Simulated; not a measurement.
# ScSnPd2, LDA: a self-consistent calculation at fixed positions

Program: an electronic-structure code (development build), plane waves with its own PAW datasets. The cell is a known structure type with other elements put in, at an estimated volume. It was generated, and needn't be a real material.

## Input

Lengths are in Å, energies in eV and positions fractional. Keys for the starting density, mixing and convergence are left out.

```yaml
crystal:
  lattice:
    - [0.0, 3.260982, 3.260982]
    - [3.260982, 0.0, 3.260982]
    - [3.260982, 3.260982, 0.0]
  atoms:
    - { symbol: Sc, position: [0.5, 0.5, 0.5] }
    - { symbol: Sn, position: [0.0, 0.0, 0.0] }
    - { symbol: Pd, position: [0.25, 0.25, 0.25] }
    - { symbol: Pd, position: [0.75, 0.75, 0.75] }
kpoints:
  mp_grid: { grid: [5, 5, 5], shift: [0.0, 0.0, 0.0] }
magnetization:
  spin_polarized: false
scf:
  occupations: { method: fermi_dirac }
  lower_state_search: "off"
hamiltonian:
  pseudopotentials: { kind: paw }
  xc: lda
basis:
  ecutwfc: 420
```

## Result

- Free energy: -21661.3786 eV per cell, -5415.3447 eV per atom (its zero depends on the PAW datasets)
- Energy extrapolated to zero smearing: -21661.3410 eV per cell
- Valence electrons: 61
- k-points at the start of the run: 10
- Spin: not polarised

Electrons near each atom are the smooth valence density's integral over a sphere (radii in Å: Sc 1.40, Sn 1.40, Pd 1.40). The spheres may overlap, only waves up to 11 Å⁻¹ are summed, and the values aren't ionic charges.

| Atom | Electrons |
|---|---|
| Sc 1 | 9.64 |
| Sn 2 | 12.40 |
| Pd 3 | 17.40 |
| Pd 4 | 17.40 |

Long-wave Fourier components of the smooth valence density, as its integral over the cell times exp(-iG·r), in electrons:

| h k l | d, Å | Re | Im |
|---|---|---|---|
| 0 0 1 | 3.765 | 2.20 | 0.00 |
| 0 1 0 | 3.765 | 2.20 | 0.00 |
| 1 0 0 | 3.765 | 2.20 | 0.00 |
| 1 1 1 | 3.765 | 2.20 | 0.00 |
| 0 1 1 | 3.261 | -9.35 | 0.00 |
| 1 0 1 | 3.261 | -9.35 | 0.00 |
| 1 1 0 | 3.261 | -9.35 | 0.00 |
| 0 1 -1 | 2.306 | 29.0 | 0.00 |
| 1 0 -1 | 2.306 | 29.0 | 0.00 |
| 1 1 2 | 2.306 | 29.0 | 0.00 |
| 1 2 1 | 2.306 | 29.0 | 0.00 |
| 1 -1 0 | 2.306 | 29.0 | 0.00 |
| 2 1 1 | 2.306 | 29.0 | 0.00 |
| 0 1 2 | 1.966 | 1.13 | 0.00 |

This state isn't known to be the ground state.
